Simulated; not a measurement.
# PbPd2Y, PBE: a self-consistent calculation at fixed positions

Program: an electronic-structure code (development build), plane waves with its own PAW datasets. The cell is strained, with displaced atoms. It was generated, and needn't be a real material.

## Input

Lengths are in Å, energies in eV and positions fractional. Keys for the starting density, mixing and convergence are left out.

```yaml
crystal:
  lattice:
    - [-0.006058, 3.471917, 3.46308]
    - [3.461101, 0.001209, 3.455812]
    - [3.466911, 3.470459, -0.0046]
  atoms:
    - { symbol: Pb, position: [0.988986, 0.984504, 0.010824] }
    - { symbol: Pd, position: [0.239762, 0.269861, 0.256002] }
    - { symbol: Pd, position: [0.731058, 0.76404, 0.753726] }
    - { symbol: "Y", position: [0.503333, 0.508731, 0.484065] }
kpoints:
  mp_grid: { grid: [5, 5, 5], shift: [0.0, 0.0, 0.5] }
magnetization:
  spin_polarized: false
scf:
  occupations: { method: fermi_dirac }
  lower_state_search: "off"
hamiltonian:
  pseudopotentials: { kind: paw }
  xc: pbe
basis:
  ecutwfc: 420
```

## Result

- Free energy: -29703.5185 eV per cell, -7425.8796 eV per atom (its zero depends on the PAW datasets)
- Energy extrapolated to zero smearing: -29703.4831 eV per cell
- Valence electrons: 61
- k-points at the start of the run: 63
- Spin: not polarised

Electrons near each atom are the smooth valence density's integral over a sphere (radii in Å: Pb 1.40, Pd 1.40, Y 1.40). The spheres may overlap, only waves up to 11 Å⁻¹ are summed, and the values aren't ionic charges.

| Atom | Electrons |
|---|---|
| Pb 1 | 12.10 |
| Pd 2 | 17.27 |
| Pd 3 | 17.27 |
| Y 4 | 8.88 |

Long-wave Fourier components of the smooth valence density, as the integral over the cell of the density times exp(-iG·r), in electrons:

| h k l | d, Å | Re | Im |
|---|---|---|---|
| 1 0 0 | 4.008 | 1.90 | 0.74 |
| 0 0 1 | 4.006 | 2.50 | -1.34 |
| 1 1 1 | 3.999 | 4.12 | 0.70 |
| 0 1 0 | 3.997 | 2.14 | 1.35 |
| 1 0 1 | 3.471 | -11.2 | -1.09 |
| 0 1 1 | 3.467 | -11.0 | 4.09 |
| 1 1 0 | 3.462 | -11.3 | 1.34 |
| 1 0 -1 | 2.454 | 28.9 | 2.68 |
| 1 -1 0 | 2.453 | 28.8 | 3.78 |
| 1 1 2 | 2.453 | 29.0 | -0.80 |
| 2 1 1 | 2.452 | 28.9 | 1.87 |
| 0 1 -1 | 2.450 | 28.9 | -1.13 |
| 1 2 1 | 2.446 | 28.6 | -1.91 |
| 2 0 1 | 2.093 | 2.46 | 0.28 |

This state isn't known to be the ground state.
